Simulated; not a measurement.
# SrNi, r2SCAN0: a self-consistent calculation at fixed positions

Program: an electronic-structure code (development build), plane waves with its own PAW datasets. The cell is a known structure type with other elements put in, then strained and with its atoms displaced. It was generated, and needn't be a real material.

## Input

Lengths are in Å, energies in eV and positions fractional. Keys for the starting density, mixing and convergence are left out.

```yaml
crystal:
  lattice:
    - [3.565507, -0.013317, -0.063929]
    - [-0.013317, 3.574813, 0.077962]
    - [-0.063929, 0.077962, 3.603974]
  atoms:
    - { symbol: Sr, position: [0.015986, 0.955842, 0.970252] }
    - { symbol: Ni, position: [0.521802, 0.537018, 0.593004], spin: 2.0 }
kpoints:
  mp_grid: { grid: [5, 5, 5], shift: [0, 0, 0] }
magnetization:
  spin_polarized: true
scf:
  occupations: { method: fermi_dirac, width: 0.0401 }
hamiltonian:
  pseudopotentials: { kind: paw }
  xc: r2scan0
basis:
  ecutwfc: 500
```

## Result

- Free energy: -9396.3612 eV per cell, -4698.1806 eV per atom (its zero depends on the PAW datasets)
- Energy extrapolated to zero smearing: -9396.3612 eV per cell
- Valence electrons: 28
- k-points at the start of the run: 63
- Spin: collinear
- Total spin moment of the cell: about 0.0 μB

Electrons near each atom are the smooth valence density's integral over a sphere (radii in Å: Sr 1.40, Ni 1.38). The spheres may overlap, only waves up to 11 Å⁻¹ are summed, and the values aren't ionic charges. The spin moments are the program's own, from other spheres that don't overlap.

| Atom | Electrons | Spin moment, μB |
|---|---|---|
| Sr 1 | 8.18 | 0.14 |
| Ni 2 | 17.37 | -0.84 |

Long-wave Fourier components of the smooth valence density, as its integral over the cell times exp(-iG·r), in electrons:

| h k l | d, Å | Re | Im |
|---|---|---|---|
| 0 0 1 | 3.600 | -6.80 | 9.20 |
| 0 1 0 | 3.572 | -8.99 | 4.93 |
| 1 0 0 | 3.564 | -9.09 | 1.45 |
| 0 1 1 | 2.592 | 12.0 | -7.54 |
| 1 0 -1 | 2.579 | 14.9 | 4.40 |
| 1 -1 0 | 2.531 | 15.8 | -0.17 |
| 1 1 0 | 2.515 | 15.1 | -3.84 |
| 1 0 1 | 2.489 | 12.8 | -7.84 |
| 0 1 -1 | 2.482 | 15.1 | 4.55 |
| 1 -1 -1 | 2.127 | -6.20 | -8.40 |
| 1 1 1 | 2.067 | -3.79 | 9.70 |
| 1 1 -1 | 2.056 | -7.96 | -2.32 |
| 1 -1 1 | 2.018 | -6.97 | 4.52 |
| 0 0 2 | 1.800 | 5.40 | -8.32 |

This state isn't known to be the ground state.
